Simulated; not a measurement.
# CrCo3N, HSE06: a self-consistent calculation at fixed positions

Program: an electronic-structure code (development build), plane waves with its own PAW datasets. The cell is a known structure type with other elements put in, at an estimated volume. It was generated, and needn't be a real material.

## Input

Lengths are in Å, energies in eV and positions fractional. Keys for the starting density, mixing and convergence are left out.

```yaml
crystal:
  lattice:
    - [3.64940252, 0.0, 0.0]
    - [0.0, 3.64940252, 0.0]
    - [0.0, 0.0, 3.64940252]
  atoms:
    - { symbol: Cr, position: [0.0, 0.0, 0.0], spin: 3.0 }
    - { symbol: Co, position: [0.0, 0.5, 0.5], spin: 3.0 }
    - { symbol: Co, position: [0.5, 0.0, 0.5], spin: 3.0 }
    - { symbol: Co, position: [0.5, 0.5, 0.0], spin: 3.0 }
    - { symbol: "N", position: [0.5, 0.5, 0.5], spin: 0.0 }
kpoints:
  mp_grid: { grid: [5, 5, 5], shift: [0, 0, 0] }
magnetization:
  spin_polarized: true
scf:
  occupations: { method: fermi_dirac }
hamiltonian:
  pseudopotentials: { kind: paw }
  xc: hse06
basis:
  ecutwfc: 420
```

## Result

- Free energy: -19132.0292 eV per cell, -3826.4058 eV per atom (its zero depends on the PAW datasets)
- Energy extrapolated to zero smearing: -19132.0167 eV per cell
- Valence electrons: 70
- k-points at the start of the run: 10
- Spin: collinear
- Total spin moment of the cell: about 7.7 μB

Electrons near each atom are the smooth valence density's integral over a sphere (radii in Å: Cr 1.40, Co 1.39, N 1.02). The spheres may overlap, only waves up to 11 Å⁻¹ are summed, and the values aren't ionic charges. The spin moments are the program's own, from other spheres that don't overlap.

| Atom | Electrons | Spin moment, μB |
|---|---|---|
| Cr 1 | 13.60 | 2.95 |
| Co 2 | 17.81 | 1.53 |
| Co 3 | 17.81 | 1.53 |
| Co 4 | 17.80 | 1.46 |
| N 5 | 5.48 | 0.18 |

Long-wave Fourier components of the smooth valence density, as its integral over the cell times exp(-iG·r), in electrons:

| h k l | d, Å | Re | Im |
|---|---|---|---|
| 0 0 1 | 3.649 | -6.93 | 0.00 |
| 0 1 0 | 3.649 | -6.96 | 0.00 |
| 1 0 0 | 3.649 | -6.96 | 0.00 |
| 0 1 1 | 2.580 | -0.31 | 0.00 |
| 0 1 -1 | 2.580 | -0.31 | 0.00 |
| 1 0 1 | 2.580 | -0.31 | 0.00 |
| 1 0 -1 | 2.580 | -0.31 | 0.00 |
| 1 1 0 | 2.580 | -0.36 | 0.00 |
| 1 -1 0 | 2.580 | -0.36 | 0.00 |
| 1 1 1 | 2.107 | 34.7 | 0.00 |
| 1 1 -1 | 2.107 | 34.7 | 0.00 |
| 1 -1 1 | 2.107 | 34.7 | 0.00 |
| 1 -1 -1 | 2.107 | 34.7 | 0.00 |
| 0 0 2 | 1.825 | 34.2 | 0.00 |

This state isn't known to be the ground state. A hybrid can settle in a wrong state on a partly filled d or f shell, so these values are doubtful.
